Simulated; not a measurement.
# B3BiO6, r2SCAN: a self-consistent calculation at fixed positions

Program: an electronic-structure code (development build), plane waves with its own PAW datasets. The cell is strained, with displaced atoms. It was generated, and needn't be a real material.

## Input

Lengths are in Å, energies in eV and positions fractional. Keys for the starting density, mixing and convergence are left out.

```yaml
crystal:
  lattice:
    - [3.631562, 2.549396, 0.000828]
    - [3.629746, -2.546808, -0.001845]
    - [1.788998, -0.002717, -6.394979]
  atoms:
    - { symbol: B, position: [0.702704, 0.288091, 0.503296] }
    - { symbol: B, position: [0.312368, 0.192241, 0.290391] }
    - { symbol: B, position: [0.804631, 0.701425, 0.690569] }
    - { symbol: Bi, position: [0.002033, 0.992812, 0.003351] }
    - { symbol: O, position: [0.398848, 0.306347, 0.449103] }
    - { symbol: O, position: [0.691948, 0.591876, 0.561383] }
    - { symbol: O, position: [0.493751, 0.079657, 0.119853] }
    - { symbol: O, position: [0.934823, 0.470143, 0.869986] }
    - { symbol: O, position: [0.789493, 0.009192, 0.690145] }
    - { symbol: O, position: [0.973638, 0.198257, 0.317425] }
kpoints:
  mp_grid: { grid: [5, 5, 3], shift: [0.5, 0.0, 0.0] }
magnetization:
  spin_polarized: false
scf:
  occupations: { method: gaussian, width: 0.0996 }
  lower_state_search: "off"
hamiltonian:
  pseudopotentials: { kind: paw }
  xc: r2scan
basis:
  ecutwfc: 500
```

## Result

- Free energy: -16298.9090 eV per cell, -1629.8909 eV per atom (its zero depends on the PAW datasets)
- Energy extrapolated to zero smearing: -16298.9090 eV per cell
- Valence electrons: 60
- k-points at the start of the run: 38
- Spin: not polarised

Electrons near each atom are the smooth valence density's integral over a sphere (radii in Å: B 1.15, Bi 1.40, O 0.95). The spheres may overlap, only waves up to 11 Å⁻¹ are summed, and the values aren't ionic charges.

| Atom | Electrons |
|---|---|
| B 1 | 4.63 |
| B 2 | 4.94 |
| B 3 | 5.29 |
| Bi 4 | 12.68 |
| O 5 | 5.98 |
| O 6 | 6.06 |
| O 7 | 5.94 |
| O 8 | 5.85 |
| O 9 | 6.01 |
| O 10 | 5.92 |

Long-wave Fourier components of the smooth valence density, as the integral over the cell of the density times exp(-iG·r), in electrons:

| h k l | d, Å | Re | Im |
|---|---|---|---|
| 0 0 1 | 6.395 | 1.63 | 0.43 |
| 1 0 0 | 4.120 | 9.43 | 11.0 |
| 0 1 0 | 4.117 | 9.81 | -11.9 |
| 0 1 1 | 3.744 | 2.48 | -2.38 |
| 1 0 1 | 3.743 | 1.59 | 0.76 |
| 1 1 0 | 3.496 | 0.38 | 0.15 |
| 1 1 1 | 3.489 | 1.72 | -0.85 |
| 1 0 -1 | 3.239 | 20.9 | -8.25 |
| 0 1 -1 | 3.235 | 20.7 | 8.18 |
| 0 0 2 | 3.197 | 8.22 | -0.81 |
| 1 1 -1 | 2.769 | 3.64 | 0.65 |
| 1 1 2 | 2.759 | 10.1 | 1.05 |
| 0 1 2 | 2.746 | 6.18 | -7.27 |
| 1 0 2 | 2.745 | 4.81 | 6.94 |

This state isn't known to be the ground state.
